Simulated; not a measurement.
# Bi2ClO4Li, a composed functional: a self-consistent calculation at fixed positions

Program: an electronic-structure code (development build), plane waves with its own PAW datasets. The cell is a crystal's, with a point defect. It was generated, and needn't be a real material.

## Input

Lengths are in Å, energies in eV and positions fractional. Keys for the starting density, mixing and convergence are left out.

```yaml
crystal:
  lattice:
    - [3.717813, 0.03449, -0.048783]
    - [0.03449, 3.809346, 0.003311]
    - [-0.112296, 0.007623, 8.419334]
  atoms:
    - { symbol: Bi, position: [0.496496, 0.472403, 0.701382] }
    - { symbol: Bi, position: [0.495316, 0.521437, 0.280875] }
    - { symbol: Cl, position: [0.492713, 0.020077, 0.852043] }
    - { symbol: O, position: [0.991876, 0.491509, 0.83186] }
    - { symbol: O, position: [0.501268, 0.022895, 0.172588] }
    - { symbol: O, position: [0.968256, 0.485929, 0.14461] }
    - { symbol: O, position: [0.00581, 0.013981, 0.493138] }
    - { symbol: Li, position: [0.985766, 0.015142, 0.007651] }
kpoints:
  mp_grid: { grid: [5, 5, 2], shift: [0.0, 0.5, 0.5] }
magnetization:
  spin_polarized: false
scf:
  occupations: { method: gaussian, width: 0.0441 }
  lower_state_search: "off"
hamiltonian:
  pseudopotentials: { kind: paw }
  xc: { exchange: r2scan, correlation: pbe }
basis:
  ecutwfc: 500
```

## Result

- Free energy: -28374.4705 eV per cell, -3546.8088 eV per atom (its zero depends on the PAW datasets)
- Energy extrapolated to zero smearing: -28374.4658 eV per cell
- Valence electrons: 64
- k-points at the start of the run: 25
- Spin: not polarised

Electrons near each atom are the smooth valence density's integral over a sphere (radii in Å: Bi 1.40, Cl 1.28, O 0.95, Li 1.40). The spheres may overlap, only waves up to 11 Å⁻¹ are summed, and the values aren't ionic charges.

| Atom | Electrons |
|---|---|
| Bi 1 | 13.05 |
| Bi 2 | 12.77 |
| Cl 3 | 6.68 |
| O 4 | 5.70 |
| O 5 | 5.69 |
| O 6 | 5.63 |
| O 7 | 5.35 |
| Li 8 | 3.09 |

Long-wave Fourier components of the smooth valence density, as its integral over the cell times exp(-iG·r), in electrons:

| h k l | d, Å | Re | Im |
|---|---|---|---|
| 0 0 1 | 8.417 | 3.20 | -0.34 |
| 0 0 2 | 4.209 | -18.8 | -2.02 |
| 0 1 0 | 3.809 | -12.3 | -3.04 |
| 1 0 0 | 3.716 | -11.1 | 0.61 |
| 0 1 1 | 3.473 | 3.23 | -2.07 |
| 0 1 -1 | 3.467 | -1.36 | 0.88 |
| 1 0 -1 | 3.433 | 1.62 | -0.29 |
| 1 0 1 | 3.367 | 2.92 | 2.54 |
| 0 1 2 | 2.827 | 17.2 | 1.85 |
| 1 0 -2 | 2.823 | 18.0 | -1.69 |
| 0 1 -2 | 2.821 | 19.8 | -1.31 |
| 0 0 3 | 2.806 | -8.14 | 0.54 |
| 1 0 2 | 2.750 | 19.1 | 1.79 |
| 1 1 0 | 2.685 | 4.26 | -0.63 |

This state isn't known to be the ground state.
